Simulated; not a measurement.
# NCu3, a composed functional +U: a self-consistent calculation at fixed positions

Program: an electronic-structure code (development build), plane waves with its own PAW datasets. The cell is strained, with displaced atoms. It was generated, and needn't be a real material.

## Input

Lengths are in Å, energies in eV and positions fractional. Keys for the starting density, mixing and convergence are left out.

```yaml
crystal:
  lattice:
    - [3.701044, 0.04455, -0.077242]
    - [0.04455, 3.840297, -0.010848]
    - [-0.077242, -0.010848, 3.756597]
  atoms:
    - { symbol: "N", position: [0.998256, 0.007405, 0.004544] }
    - { symbol: Cu, position: [0.497413, 0.997513, 0.002671] }
    - { symbol: Cu, position: [0.996951, 0.493095, 0.005746] }
    - { symbol: Cu, position: [0.992556, 0.994045, 0.509725] }
kpoints:
  mp_grid: { grid: [5, 5, 5], shift: [0.5, 0.0, 0.0] }
magnetization:
  spin_polarized: false
scf:
  occupations: { method: fermi_dirac }
  lower_state_search: "off"
hamiltonian:
  pseudopotentials: { kind: paw }
  xc: { exchange: slater, correlation: vwn5 }
  hubbard:
    projectors: all-electron-ortho-atomic
    sites: [{ species: Cu, l: d, u_eff: 1.7 }]
basis:
  ecutwfc: 420
```

## Result

- Free energy: -20040.2151 eV per cell, -5010.0538 eV per atom (its zero depends on the PAW datasets)
- Energy extrapolated to zero smearing: -20040.2146 eV per cell
- Valence electrons: 62
- k-points at the start of the run: 63
- Spin: not polarised

Electrons near each atom are the smooth valence density's integral over a sphere (radii in Å: N 1.02, Cu 1.40). The spheres may overlap, only waves up to 11 Å⁻¹ are summed, and the values aren't ionic charges.

| Atom | Electrons |
|---|---|
| N 1 | 5.16 |
| Cu 2 | 19.29 |
| Cu 3 | 19.02 |
| Cu 4 | 19.17 |

Eigenvalues of the Hubbard occupation matrices (for one spin):

- Cu 2 3d: 0.88 0.99 0.99 0.99 1.00
- Cu 3 3d: 0.90 0.99 0.99 0.99 1.00
- Cu 4 3d: 0.89 0.99 0.99 0.99 1.00

Long-wave Fourier components of the smooth valence density, as its integral over the cell times exp(-iG·r), in electrons:

| h k l | d, Å | Re | Im |
|---|---|---|---|
| 0 1 0 | 3.839 | 19.8 | -0.03 |
| 0 0 1 | 3.754 | 19.7 | 0.02 |
| 1 0 0 | 3.698 | 19.6 | 0.82 |
| 1 1 0 | 2.695 | -10.8 | -0.26 |
| 0 1 -1 | 2.691 | -10.7 | -2.07 |
| 1 0 -1 | 2.691 | -10.7 | -1.06 |
| 0 1 1 | 2.678 | -10.7 | -0.02 |
| 1 -1 0 | 2.633 | -10.7 | 0.63 |
| 1 0 1 | 2.582 | -10.6 | -0.08 |
| 1 1 -1 | 2.225 | -34.3 | -3.62 |
| 1 -1 -1 | 2.182 | -34.1 | -1.00 |
| 1 1 1 | 2.155 | -33.8 | -0.93 |
| 1 -1 1 | 2.130 | -33.5 | 1.60 |
| 0 2 0 | 1.920 | 34.9 | 1.96 |

This state isn't known to be the ground state.
